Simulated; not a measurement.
# Ca2Na2C3O9, a composed functional: a self-consistent calculation at fixed positions

Program: an electronic-structure code (development build), plane waves with its own PAW datasets. The cell is strained, with displaced atoms. It was generated, and needn't be a real material.

## Input

Lengths are in Å, energies in eV and positions fractional. Keys for the starting density, mixing and convergence are left out.

```yaml
crystal:
  lattice:
    - [-5.007342, -0.104503, -0.057783]
    - [-0.07501, -5.94334, 3.373921]
    - [0.158035, 6.020872, 3.494254]
  atoms:
    - { symbol: Ca, position: [0.503299, 0.780466, 0.211658] }
    - { symbol: Ca, position: [0.496394, 0.21181, 0.776559] }
    - { symbol: Na, position: [0.000765, 0.922391, 0.923059] }
    - { symbol: Na, position: [0.505625, 0.60665, 0.61172] }
    - { symbol: C, position: [0.99707, 0.876384, 0.46532] }
    - { symbol: C, position: [0.995739, 0.458927, 0.869048] }
    - { symbol: O, position: [0.999773, 0.880953, 0.275448] }
    - { symbol: O, position: [0.004496, 0.267153, 0.876541] }
    - { symbol: O, position: [0.773405, 0.868021, 0.557148] }
    - { symbol: O, position: [0.22902, 0.561685, 0.870763] }
    - { symbol: O, position: [0.220673, 0.867102, 0.561932] }
    - { symbol: O, position: [0.779586, 0.557332, 0.866197] }
    - { symbol: C, position: [0.497988, 0.219448, 0.218489] }
    - { symbol: O, position: [0.502412, 0.037365, 0.040964] }
    - { symbol: O, position: [0.499237, 0.20802, 0.409186] }
    - { symbol: O, position: [0.491895, 0.410711, 0.211054] }
kpoints:
  mp_grid: { grid: [4, 3, 3], shift: [0.5, 0.5, 0.5] }
magnetization:
  spin_polarized: false
scf:
  occupations: { method: fermi_dirac }
  lower_state_search: "off"
hamiltonian:
  pseudopotentials: { kind: paw }
  xc:
    exchange: { pbe: { weight: 1.0, kappa: 0.605, mu: 0.1355 } }
    correlation: lda
basis:
  ecutwfc: 420
```

## Result

- Free energy: -12477.5979 eV per cell, -779.8499 eV per atom (its zero depends on the PAW datasets)
- Energy extrapolated to zero smearing: -12477.5979 eV per cell
- Valence electrons: 104
- k-points at the start of the run: 18
- Spin: not polarised

Electrons near each atom are the smooth valence density's integral over a sphere (radii in Å: Ca 1.40, Na 1.40, C 1.06, O 0.95). The spheres may overlap, only waves up to 11 Å⁻¹ are summed, and the values aren't ionic charges.

| Atom | Electrons |
|---|---|
| Ca 1 | 8.42 |
| Ca 2 | 8.41 |
| Na 3 | 8.23 |
| Na 4 | 8.38 |
| C 5 | 5.57 |
| C 6 | 5.56 |
| O 7 | 5.87 |
| O 8 | 5.87 |
| O 9 | 5.91 |
| O 10 | 5.87 |
| O 11 | 5.96 |
| O 12 | 6.00 |
| C 13 | 5.72 |
| O 14 | 6.04 |
| O 15 | 5.85 |
| O 16 | 5.89 |

Long-wave Fourier components of the smooth valence density, as the integral over the cell of the density times exp(-iG·r), in electrons:

| h k l | d, Å | Re | Im |
|---|---|---|---|
| 0 0 1 | 6.008 | 6.27 | 8.42 |
| 0 1 -1 | 5.977 | -8.96 | 0.50 |
| 0 1 0 | 5.901 | 6.87 | 8.08 |
| 1 0 0 | 5.003 | -14.4 | -0.11 |
| 1 0 -1 | 3.923 | 8.58 | -12.4 |
| 1 1 -1 | 3.914 | -12.4 | -0.60 |
| 1 -1 0 | 3.816 | 9.63 | -11.3 |
| 1 1 0 | 3.816 | 8.41 | 11.5 |
| 1 0 1 | 3.771 | 8.57 | 11.0 |
| 1 -1 1 | 3.763 | -11.3 | 0.68 |
| 0 1 -2 | 3.478 | -1.41 | 10.9 |
| 0 1 1 | 3.433 | -1.26 | -17.2 |
| 0 2 -1 | 3.416 | -2.16 | -10.5 |
| 0 0 2 | 3.004 | -2.05 | 8.89 |

This state isn't known to be the ground state.
